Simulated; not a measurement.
# Sr4Au4In2, a composed functional: a self-consistent calculation at fixed positions

Program: an electronic-structure code (development build), plane waves with its own PAW datasets. The cell is a known structure type with other elements put in, then strained and with its atoms displaced. It was generated, and needn't be a real material.

## Input

Lengths are in Å, energies in eV and positions fractional. Keys for the starting density, mixing and convergence are left out.

```yaml
crystal:
  lattice:
    - [-0.134209, 6.005052, -0.133151]
    - [5.22414, -3.119133, 0.055494]
    - [1.949024, 0.134373, -8.496815]
  atoms:
    - { symbol: Sr, position: [0.477097, 0.721374, 0.589682] }
    - { symbol: Sr, position: [0.800291, 0.33341, 0.851442] }
    - { symbol: Sr, position: [0.51423, 0.282548, 0.336255] }
    - { symbol: Sr, position: [0.152174, 0.731004, 0.185206] }
    - { symbol: Au, position: [0.29633, 0.31696, 0.023143] }
    - { symbol: Au, position: [0.960631, 0.713924, 0.4891] }
    - { symbol: Au, position: [0.72774, 0.768823, 0.970163] }
    - { symbol: Au, position: [0.008644, 0.230776, 0.477612] }
    - { symbol: In, position: [0.140923, 0.019633, 0.685299] }
    - { symbol: In, position: [0.920604, 0.025353, 0.250681] }
kpoints:
  mp_grid: { grid: [4, 4, 2], shift: [0.5, 0.0, 0.0] }
magnetization:
  spin_polarized: false
scf:
  occupations: { method: cold, width: 0.0376 }
  lower_state_search: "off"
hamiltonian:
  pseudopotentials: { kind: paw }
  xc:
    exchange: { pbe: { weight: 1.0, kappa: 0.825, mu: 0.1397 } }
    correlation: lda
basis:
  ecutwfc: 420
```

## Result

- Free energy: -77777.2952 eV per cell, -7777.7295 eV per atom (its zero depends on the PAW datasets)
- Energy extrapolated to zero smearing: -77777.2956 eV per cell
- Valence electrons: 142
- k-points at the start of the run: 16
- Spin: not polarised

Electrons near each atom are the smooth valence density's integral over a sphere (radii in Å: Sr 1.40, Au 1.40, In 1.40). The spheres may overlap, only waves up to 11 Å⁻¹ are summed, and the values aren't ionic charges.

| Atom | Electrons |
|---|---|
| Sr 1 | 8.11 |
| Sr 2 | 8.02 |
| Sr 3 | 8.16 |
| Sr 4 | 8.17 |
| Au 5 | 18.01 |
| Au 6 | 18.09 |
| Au 7 | 17.90 |
| Au 8 | 18.17 |
| In 9 | 11.74 |
| In 10 | 11.90 |

Long-wave Fourier components of the smooth valence density, as its integral over the cell times exp(-iG·r), in electrons:

| h k l | d, Å | Re | Im |
|---|---|---|---|
| 0 0 1 | 8.486 | -8.34 | -7.82 |
| 1 -1 0 | 5.273 | 38.4 | 0.09 |
| 1 0 0 | 5.031 | 32.4 | 1.01 |
| 0 1 0 | 5.019 | 7.29 | -1.01 |
| 0 1 1 | 4.827 | -12.4 | -2.30 |
| 1 -1 -1 | 4.652 | 15.1 | 6.07 |
| 1 0 1 | 4.644 | -29.2 | -3.00 |
| 1 -1 1 | 4.324 | 18.7 | 3.00 |
| 0 0 2 | 4.243 | 34.0 | 1.71 |
| 1 0 -1 | 4.068 | -24.2 | 7.75 |
| 0 1 -1 | 3.945 | -2.22 | -0.17 |
| 0 1 2 | 3.678 | -7.47 | -0.85 |
| 1 0 2 | 3.514 | -16.6 | 5.42 |
| 1 -1 -2 | 3.445 | 18.4 | 13.9 |

This state isn't known to be the ground state.
